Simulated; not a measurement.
# MoSi15C16, r2SCAN +U: a self-consistent calculation at fixed positions

Program: an electronic-structure code (development build), plane waves with its own PAW datasets. The cell is a crystal's, with a point defect. It was generated, and needn't be a real material.

## Input

Lengths are in Å, energies in eV and positions fractional. Keys for the starting density, mixing and convergence are left out.

```yaml
crystal:
  lattice:
    - [6.14094839, 0.0, 0.0]
    - [-3.0704742, 5.31821731, 0.0]
    - [0.0, 0.0, 9.91763166]
  atoms:
    - { symbol: Mo, position: [0.166666667, 0.833333333, 0.0], spin: -2.0 }
    - { symbol: Si, position: [0.166666667, 0.833333333, 0.5], spin: 0.6 }
    - { symbol: Si, position: [0.166666667, 0.333333333, 0.0], spin: 0.6 }
    - { symbol: Si, position: [0.166666667, 0.333333333, 0.5], spin: 0.6 }
    - { symbol: Si, position: [0.666666667, 0.833333333, 0.0], spin: 0.6 }
    - { symbol: Si, position: [0.666666667, 0.833333333, 0.5], spin: 0.6 }
    - { symbol: Si, position: [0.666666667, 0.333333333, 0.0], spin: 0.6 }
    - { symbol: Si, position: [0.666666667, 0.333333333, 0.5], spin: 0.6 }
    - { symbol: Si, position: [0.333333333, 0.666666667, 0.25], spin: 0.6 }
    - { symbol: Si, position: [0.333333333, 0.666666667, 0.75], spin: 0.6 }
    - { symbol: Si, position: [0.333333333, 0.166666667, 0.25], spin: 0.6 }
    - { symbol: Si, position: [0.333333333, 0.166666667, 0.75], spin: 0.6 }
    - { symbol: Si, position: [0.833333333, 0.666666667, 0.25], spin: 0.6 }
    - { symbol: Si, position: [0.833333333, 0.666666667, 0.75], spin: 0.6 }
    - { symbol: Si, position: [0.833333333, 0.166666667, 0.25], spin: 0.6 }
    - { symbol: Si, position: [0.833333333, 0.166666667, 0.75], spin: 0.6 }
    - { symbol: C, position: [0.166666667, 0.833333333, 0.198981824], spin: 0.6 }
    - { symbol: C, position: [0.166666667, 0.833333333, 0.6895], spin: 0.6 }
    - { symbol: C, position: [0.166666667, 0.333333333, 0.1895], spin: 0.6 }
    - { symbol: C, position: [0.166666667, 0.333333333, 0.6895], spin: 0.6 }
    - { symbol: C, position: [0.666666667, 0.833333333, 0.1895], spin: 0.6 }
    - { symbol: C, position: [0.666666667, 0.833333333, 0.6895], spin: 0.6 }
    - { symbol: C, position: [0.666666667, 0.333333333, 0.1895], spin: 0.6 }
    - { symbol: C, position: [0.666666667, 0.333333333, 0.6895], spin: 0.6 }
    - { symbol: C, position: [0.333333333, 0.666666667, 0.4395], spin: 0.6 }
    - { symbol: C, position: [0.341707697, 0.658292303, 0.936460106], spin: 0.6 }
    - { symbol: C, position: [0.333333333, 0.166666667, 0.4395], spin: 0.6 }
    - { symbol: C, position: [0.341707697, 0.183415395, 0.936460106], spin: 0.6 }
    - { symbol: C, position: [0.833333333, 0.666666667, 0.4395], spin: 0.6 }
    - { symbol: C, position: [0.816584605, 0.658292303, 0.936460106], spin: 0.6 }
    - { symbol: C, position: [0.833333333, 0.166666667, 0.4395], spin: 0.6 }
    - { symbol: C, position: [0.833333333, 0.166666667, 0.9395], spin: 0.6 }
kpoints:
  mp_grid: { grid: [4, 4, 2], shift: [0.0, 0.0, 0.0] }
magnetization:
  spin_polarized: true
scf:
  occupations: { method: fermi_dirac, width: 0.0473 }
  lower_state_search: "off"
hamiltonian:
  pseudopotentials: { kind: paw }
  xc: r2scan
  hubbard:
    projectors: all-electron-ortho-atomic
    sites: [{ species: Mo, l: d, u_eff: 6.78 }]
basis:
  ecutwfc: 500
total_charge: -1
```

## Result

- Free energy: -18566.0412 eV per cell, -580.1888 eV per atom (its zero depends on the PAW datasets)
- Valence electrons: 139
- Spin: collinear
- Total spin moment of the cell: about -2.9 μB

Electrons near each atom are the smooth valence density's integral over a sphere (radii in Å: Mo 1.40, Si 1.40, C 1.06). The spheres may overlap, only waves up to 11 Å⁻¹ are summed, and the values aren't ionic charges. The spin moments are the program's own, from other spheres that don't overlap.

| Atom | Electrons | Spin moment, μB |
|---|---|---|
| Mo 1 | 13.63 | -1.38 |
| Si 2 | 4.64 | 0.00 |
| Si 3 | 4.77 | -0.02 |
| Si 4 | 4.65 | 0.00 |
| Si 5 | 4.77 | -0.02 |
| Si 6 | 4.65 | 0.00 |
| Si 7 | 4.77 | -0.02 |
| Si 8 | 4.65 | 0.00 |
| Si 9 | 4.70 | -0.01 |
| Si 10 | 4.69 | -0.01 |
| Si 11 | 4.70 | -0.01 |
| Si 12 | 4.69 | -0.01 |
| Si 13 | 4.70 | -0.01 |
| Si 14 | 4.69 | -0.01 |
| Si 15 | 4.64 | 0.00 |
| Si 16 | 4.64 | 0.00 |
| C 17 | 4.45 | 0.03 |
| C 18 | 4.35 | 0.00 |
| C 19 | 4.35 | 0.00 |
| C 20 | 4.35 | 0.00 |
| C 21 | 4.35 | 0.00 |
| C 22 | 4.35 | 0.00 |
| C 23 | 4.35 | 0.00 |
| C 24 | 4.35 | 0.00 |
| C 25 | 4.35 | 0.00 |
| C 26 | 4.45 | 0.07 |
| C 27 | 4.35 | 0.00 |
| C 28 | 4.45 | 0.07 |
| C 29 | 4.35 | 0.00 |
| C 30 | 4.45 | 0.07 |
| C 31 | 4.35 | 0.00 |
| C 32 | 4.35 | -0.01 |

Eigenvalues of the Hubbard occupation matrices (spin up; spin down):

- Mo 1 4d: 0.09 0.09 0.31 0.31 0.33; 0.45 0.71 0.71 0.96 0.96

Long-wave Fourier components of the smooth valence density, as its integral over the cell times exp(-iG·r), in electrons:

| h k l | d, Å | Re | Im |
|---|---|---|---|
| 0 0 1 | 9.918 | 9.43 | 0.13 |
| 0 1 0 | 5.318 | 3.68 | 7.26 |
| 1 -1 0 | 5.318 | -3.68 | -7.26 |
| 1 0 0 | 5.318 | 3.68 | -7.26 |
| 0 0 2 | 4.959 | 8.18 | 0.68 |
| 0 1 1 | 4.687 | 3.73 | 6.45 |
| 0 1 -1 | 4.687 | 3.33 | 7.21 |
| 1 0 1 | 4.687 | 3.33 | -7.21 |
| 1 0 -1 | 4.687 | 3.73 | -6.45 |
| 1 -1 1 | 4.687 | -3.73 | -6.45 |
| 1 -1 -1 | 4.687 | -3.33 | -7.21 |
| 0 1 2 | 3.627 | 3.23 | 5.72 |
| 0 1 -2 | 3.627 | 3.39 | 6.47 |
| 1 -1 2 | 3.627 | -3.23 | -5.72 |

This state isn't known to be the ground state.
